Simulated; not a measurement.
# H4Zn4Tl4Br4, PBE: a self-consistent calculation at fixed positions

Program: an electronic-structure code (development build), plane waves with its own PAW datasets. The cell is a known structure type with other elements put in, at an estimated volume. It was generated, and needn't be a real material.

## Input

Lengths are in Å, energies in eV and positions fractional. Keys for the starting density, mixing and convergence are left out.

```yaml
crystal:
  lattice:
    - [7.588308, 0.0, 0.0]
    - [0.0, 4.197416, 0.0]
    - [0.0, 0.0, 10.289111]
  atoms:
    - { symbol: H, position: [0.2985, 0.25, 0.3863] }
    - { symbol: H, position: [0.2015, 0.75, 0.8863] }
    - { symbol: H, position: [0.7985, 0.25, 0.1137] }
    - { symbol: H, position: [0.7015, 0.75, 0.6137] }
    - { symbol: Zn, position: [0.379, 0.25, 0.4617] }
    - { symbol: Zn, position: [0.121, 0.75, 0.9617] }
    - { symbol: Zn, position: [0.879, 0.25, 0.0383] }
    - { symbol: Zn, position: [0.621, 0.75, 0.5383] }
    - { symbol: Tl, position: [0.1941, 0.25, 0.0832] }
    - { symbol: Tl, position: [0.3059, 0.75, 0.5832] }
    - { symbol: Tl, position: [0.6941, 0.25, 0.4168] }
    - { symbol: Tl, position: [0.8059, 0.75, 0.9168] }
    - { symbol: Br, position: [0.0536, 0.75, 0.32] }
    - { symbol: Br, position: [0.4464, 0.25, 0.82] }
    - { symbol: Br, position: [0.5536, 0.75, 0.18] }
    - { symbol: Br, position: [0.9464, 0.25, 0.68] }
kpoints:
  mp_grid: { grid: [3, 4, 2], shift: [0.5, 0.0, 0.5] }
magnetization:
  spin_polarized: false
scf:
  occupations: { method: fermi_dirac }
  lower_state_search: "off"
hamiltonian:
  pseudopotentials: { kind: paw }
  xc: pbe
basis:
  ecutwfc: 420
```

## Result

- Free energy: -70222.2293 eV per cell, -4388.8893 eV per atom (its zero depends on the PAW datasets)
- Energy extrapolated to zero smearing: -70222.1164 eV per cell
- Valence electrons: 132
- k-points at the start of the run: 6
- Spin: not polarised

Electrons near each atom are the smooth valence density's integral over a sphere (radii in Å: H 0.66, Zn 1.40, Tl 1.40, Br 1.40). The spheres may overlap, only waves up to 11 Å⁻¹ are summed, and the values aren't ionic charges.

| Atom | Electrons |
|---|---|
| H 1 | 1.36 |
| H 2 | 1.36 |
| H 3 | 1.36 |
| H 4 | 1.36 |
| Zn 5 | 12.17 |
| Zn 6 | 12.17 |
| Zn 7 | 12.17 |
| Zn 8 | 12.17 |
| Tl 9 | 11.38 |
| Tl 10 | 11.38 |
| Tl 11 | 11.38 |
| Tl 12 | 11.38 |
| Br 13 | 5.97 |
| Br 14 | 5.97 |
| Br 15 | 5.97 |
| Br 16 | 5.97 |

Long-wave Fourier components of the smooth valence density, as its integral over the cell times exp(-iG·r), in electrons:

| h k l | d, Å | Re | Im |
|---|---|---|---|
| 1 0 1 | 6.107 | 34.8 | 0.00 |
| 1 0 -1 | 6.107 | 34.8 | 0.00 |
| 0 0 2 | 5.145 | 44.1 | 0.00 |
| 1 0 2 | 4.258 | -9.14 | 0.00 |
| 1 0 -2 | 4.258 | 9.14 | 0.00 |
| 0 1 1 | 3.886 | -13.3 | 0.00 |
| 0 1 -1 | 3.886 | 13.3 | 0.00 |
| 2 0 0 | 3.794 | -13.8 | 0.00 |
| 2 0 1 | 3.560 | -8.92 | 0.00 |
| 2 0 -1 | 3.560 | 8.92 | 0.00 |
| 1 1 1 | 3.459 | -1.14 | 0.00 |
| 1 1 -1 | 3.459 | -1.14 | 0.00 |
| 1 -1 1 | 3.459 | 1.14 | 0.00 |
| 1 -1 -1 | 3.459 | 1.14 | 0.00 |

This state isn't known to be the ground state.
